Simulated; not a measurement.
# Co2Ti2O6, PBE +U: a self-consistent calculation at fixed positions

Program: an electronic-structure code (development build), plane waves with its own PAW datasets. The cell is a known structure type with other elements put in, at an estimated volume. It was generated, and needn't be a real material.

## Input

Lengths are in Å, energies in eV and positions fractional. Keys for the starting density, mixing and convergence are left out.

```yaml
crystal:
  lattice:
    - [2.31264417, -1.61152384, -4.12676509]
    - [0.0, 2.81873812, -4.12676509]
    - [3.0871422, 1.61152384, 4.12676509]
  atoms:
    - { symbol: Co, position: [0.353, 0.353, 0.059] }
    - { symbol: Co, position: [0.647, 0.647, 0.941] }
    - { symbol: Ti, position: [0.142, 0.142, 0.426] }
    - { symbol: Ti, position: [0.858, 0.858, 0.574] }
    - { symbol: O, position: [0.555, 0.945, 0.75] }
    - { symbol: O, position: [0.25, 0.555, 0.75] }
    - { symbol: O, position: [0.945, 0.25, 0.75] }
    - { symbol: O, position: [0.445, 0.055, 0.25] }
    - { symbol: O, position: [0.75, 0.445, 0.25] }
    - { symbol: O, position: [0.055, 0.75, 0.25] }
kpoints:
  mp_grid: { grid: [4, 4, 4], shift: [0.0, 0.0, 0.5] }
magnetization:
  spin_polarized: true
scf:
  occupations: { method: fermi_dirac }
hamiltonian:
  pseudopotentials: { kind: paw }
  xc: pbe
  hubbard:
    projectors: all-electron-ortho-atomic
    sites:
      - { species: Co, l: d, u: 6.23, j: 0.96 }
      - { species: Ti, l: d, u: 6.74, j: 0.49 }
basis:
  ecutwfc: 420
```

## Result

- Free energy: -18649.3697 eV per cell, -1864.9370 eV per atom (its zero depends on the PAW datasets)
- Energy extrapolated to zero smearing: -18649.3697 eV per cell
- Valence electrons: 94
- k-points at the start of the run: 32 (the crystal's symmetry wasn't imposed)
- Spin: collinear
- Total spin moment of the cell: about 6.0 μB

Electrons near each atom are the smooth valence density's integral over a sphere (radii in Å: Co 1.39, Ti 1.40, O 0.95). The spheres may overlap, only waves up to 11 Å⁻¹ are summed, and the values aren't ionic charges. The spin moments are the program's own, from other spheres that don't overlap.

| Atom | Electrons | Spin moment, μB |
|---|---|---|
| Co 1 | 17.04 | 2.50 |
| Co 2 | 17.04 | 2.50 |
| Ti 3 | 11.63 | 0.10 |
| Ti 4 | 11.63 | 0.10 |
| O 5 | 5.81 | 0.03 |
| O 6 | 5.81 | 0.03 |
| O 7 | 5.81 | 0.03 |
| O 8 | 5.81 | 0.03 |
| O 9 | 5.81 | 0.03 |
| O 10 | 5.81 | 0.03 |

Long-wave Fourier components of the smooth valence density, as its integral over the cell times exp(-iG·r), in electrons:

| h k l | d, Å | Re | Im |
|---|---|---|---|
| 0 0 1 | 4.564 | 10.8 | 0.00 |
| 1 0 0 | 4.127 | -6.15 | 0.00 |
| 0 1 0 | 4.127 | -6.15 | 0.00 |
| 1 1 -1 | 4.127 | -6.15 | 0.00 |
| 1 0 -1 | 3.658 | -14.0 | 0.00 |
| 0 1 -1 | 3.658 | -14.0 | 0.00 |
| 1 1 0 | 3.658 | -14.0 | 0.00 |
| 1 0 1 | 2.685 | -29.1 | 0.00 |
| 0 1 1 | 2.685 | -29.1 | 0.00 |
| 1 1 -2 | 2.685 | -29.1 | 0.00 |
| 1 -1 0 | 2.499 | 23.1 | 0.00 |
| 2 1 -1 | 2.499 | 23.1 | 0.00 |
| 1 2 -1 | 2.499 | 23.1 | 0.00 |
| 1 1 1 | 2.314 | -0.82 | 0.00 |

This state isn't known to be the ground state.
